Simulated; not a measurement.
# Sr2Ni2N6Li6, PBEsol: a self-consistent calculation at fixed positions

Program: an electronic-structure code (development build), plane waves with its own PAW datasets. The cell is a known structure type with other elements put in, at an estimated volume. It was generated, and needn't be a real material.

## Input

Lengths are in Å, energies in eV and positions fractional. Keys for the starting density, mixing and convergence are left out.

```yaml
crystal:
  lattice:
    - [5.878748, 0.0, 0.0]
    - [-2.939374, 5.091152, 0.0]
    - [-2.939374, 1.697051, 6.383443]
  atoms:
    - { symbol: Sr, position: [0.33731, 0.66269, 0.01193] }
    - { symbol: Sr, position: [0.66269, 0.33731, 0.98807] }
    - { symbol: Ni, position: [0.06643, 0.93357, 0.19929] }
    - { symbol: Ni, position: [0.93357, 0.06643, 0.80071] }
    - { symbol: "N", position: [0.20767, 0.09463, 0.73081] }
    - { symbol: "N", position: [0.90537, 0.38223, 0.73081] }
    - { symbol: "N", position: [0.61777, 0.79233, 0.73081] }
    - { symbol: "N", position: [0.79233, 0.90537, 0.26919] }
    - { symbol: "N", position: [0.09463, 0.61777, 0.26919] }
    - { symbol: "N", position: [0.38223, 0.20767, 0.26919] }
    - { symbol: Li, position: [0.2349, 0.523, 0.6079] }
    - { symbol: Li, position: [0.477, 0.104, 0.6079] }
    - { symbol: Li, position: [0.896, 0.7651, 0.6079] }
    - { symbol: Li, position: [0.7651, 0.477, 0.3921] }
    - { symbol: Li, position: [0.523, 0.896, 0.3921] }
    - { symbol: Li, position: [0.104, 0.2349, 0.3921] }
kpoints:
  mp_grid: { grid: [4, 4, 3], shift: [0.5, 0.5, 0.0] }
magnetization:
  spin_polarized: false
scf:
  occupations: { method: fermi_dirac }
  lower_state_search: "off"
hamiltonian:
  pseudopotentials: { kind: paw }
  xc: pbesol
basis:
  ecutwfc: 420
```

## Result

- Free energy: -22088.1323 eV per cell, -1380.5083 eV per atom (its zero depends on the PAW datasets)
- Energy extrapolated to zero smearing: -22087.9707 eV per cell
- Valence electrons: 104
- k-points at the start of the run: 24
- Spin: not polarised

Electrons near each atom are the smooth valence density's integral over a sphere (radii in Å: Sr 1.40, Ni 1.38, N 1.02, Li 1.40). The spheres may overlap, only waves up to 11 Å⁻¹ are summed, and the values aren't ionic charges.

| Atom | Electrons |
|---|---|
| Sr 1 | 8.15 |
| Sr 2 | 8.15 |
| Ni 3 | 18.74 |
| Ni 4 | 18.74 |
| N 5 | 4.77 |
| N 6 | 4.77 |
| N 7 | 4.77 |
| N 8 | 4.77 |
| N 9 | 4.77 |
| N 10 | 4.77 |
| Li 11 | 3.30 |
| Li 12 | 3.30 |
| Li 13 | 3.30 |
| Li 14 | 3.30 |
| Li 15 | 3.30 |
| Li 16 | 3.30 |

Long-wave Fourier components of the smooth valence density, as its integral over the cell times exp(-iG·r), in electrons:

| h k l | d, Å | Re | Im |
|---|---|---|---|
| 0 0 1 | 6.383 | 11.1 | 0.00 |
| 0 1 0 | 4.920 | 24.4 | 0.00 |
| 1 -1 -1 | 4.920 | 24.4 | 0.00 |
| 1 0 0 | 4.920 | 24.4 | 0.00 |
| 1 0 -1 | 4.495 | 15.6 | 0.00 |
| 0 1 1 | 4.495 | 15.6 | 0.00 |
| 1 -1 0 | 4.495 | 15.6 | 0.00 |
| 1 0 1 | 3.488 | -9.94 | 0.00 |
| 0 1 -1 | 3.488 | -9.94 | 0.00 |
| 1 -1 -2 | 3.488 | -9.94 | 0.00 |
| 0 0 2 | 3.192 | -30.7 | 0.00 |
| 0 1 2 | 3.061 | -18.0 | 0.00 |
| 1 0 -2 | 3.061 | -18.0 | 0.00 |
| 1 -1 1 | 3.061 | -18.0 | 0.00 |

This state isn't known to be the ground state.
